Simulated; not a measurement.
# KHoS2, PBE: a self-consistent calculation at fixed positions

Program: an electronic-structure code (development build), plane waves with its own PAW datasets. The cell is strained, with displaced atoms. It was generated, and needn't be a real material.

## Input

Lengths are in Å, energies in eV and positions fractional. Keys for the starting density, mixing and convergence are left out.

```yaml
crystal:
  lattice:
    - [4.178762, 0.044371, 0.056399]
    - [-2.050955, 3.530359, -0.0554]
    - [-1.973999, 1.104873, 7.447689]
  atoms:
    - { symbol: K, position: [0.006367, 0.007226, 0.002071] }
    - { symbol: Ho, position: [0.501166, 0.486359, 0.489387] }
    - { symbol: S, position: [0.228432, 0.784367, 0.710984] }
    - { symbol: S, position: [0.760877, 0.2375, 0.294806] }
kpoints:
  mp_grid: { grid: [5, 5, 3], shift: [0.5, 0.5, 0.5] }
magnetization:
  spin_polarized: false
scf:
  occupations: { method: fermi_dirac }
  lower_state_search: "off"
hamiltonian:
  pseudopotentials: { kind: paw }
  xc: pbe
basis:
  ecutwfc: 420
```

## Result

- Free energy: -14665.5356 eV per cell, -3666.3839 eV per atom (its zero depends on the PAW datasets)
- Energy extrapolated to zero smearing: -14665.1808 eV per cell
- Valence electrons: 42
- k-points at the start of the run: 38
- Spin: not polarised

Electrons near each atom are the smooth valence density's integral over a sphere (radii in Å: K 1.40, Ho 1.40, S 1.32). The spheres may overlap, only waves up to 11 Å⁻¹ are summed, and the values aren't ionic charges.

| Atom | Electrons |
|---|---|
| K 1 | 7.84 |
| Ho 2 | 18.81 |
| S 3 | 5.26 |
| S 4 | 5.33 |

Long-wave Fourier components of the smooth valence density, as the integral over the cell of the density times exp(-iG·r), in electrons:

| h k l | d, Å | Re | Im |
|---|---|---|---|
| 0 0 1 | 7.482 | -14.0 | -1.30 |
| 0 0 2 | 3.741 | 14.8 | 2.13 |
| 1 0 0 | 3.598 | -8.49 | -0.08 |
| 0 1 0 | 3.517 | -8.04 | -1.63 |
| 1 -1 -1 | 3.506 | -8.79 | 2.47 |
| 1 0 -1 | 3.442 | 13.8 | -1.59 |
| 1 -1 0 | 3.430 | 13.9 | -2.00 |
| 0 1 1 | 3.371 | 13.6 | 2.45 |
| 1 0 1 | 3.073 | 24.1 | 0.62 |
| 0 1 -1 | 3.023 | 23.7 | -0.16 |
| 1 -1 -2 | 2.968 | 23.1 | -2.14 |
| 1 -1 1 | 2.836 | -5.88 | 0.53 |
| 1 0 -2 | 2.804 | -6.10 | 1.88 |
| 0 1 2 | 2.764 | -6.13 | -3.30 |

This state isn't known to be the ground state. Spin polarisation was switched off, and a magnetic state may lie much lower.
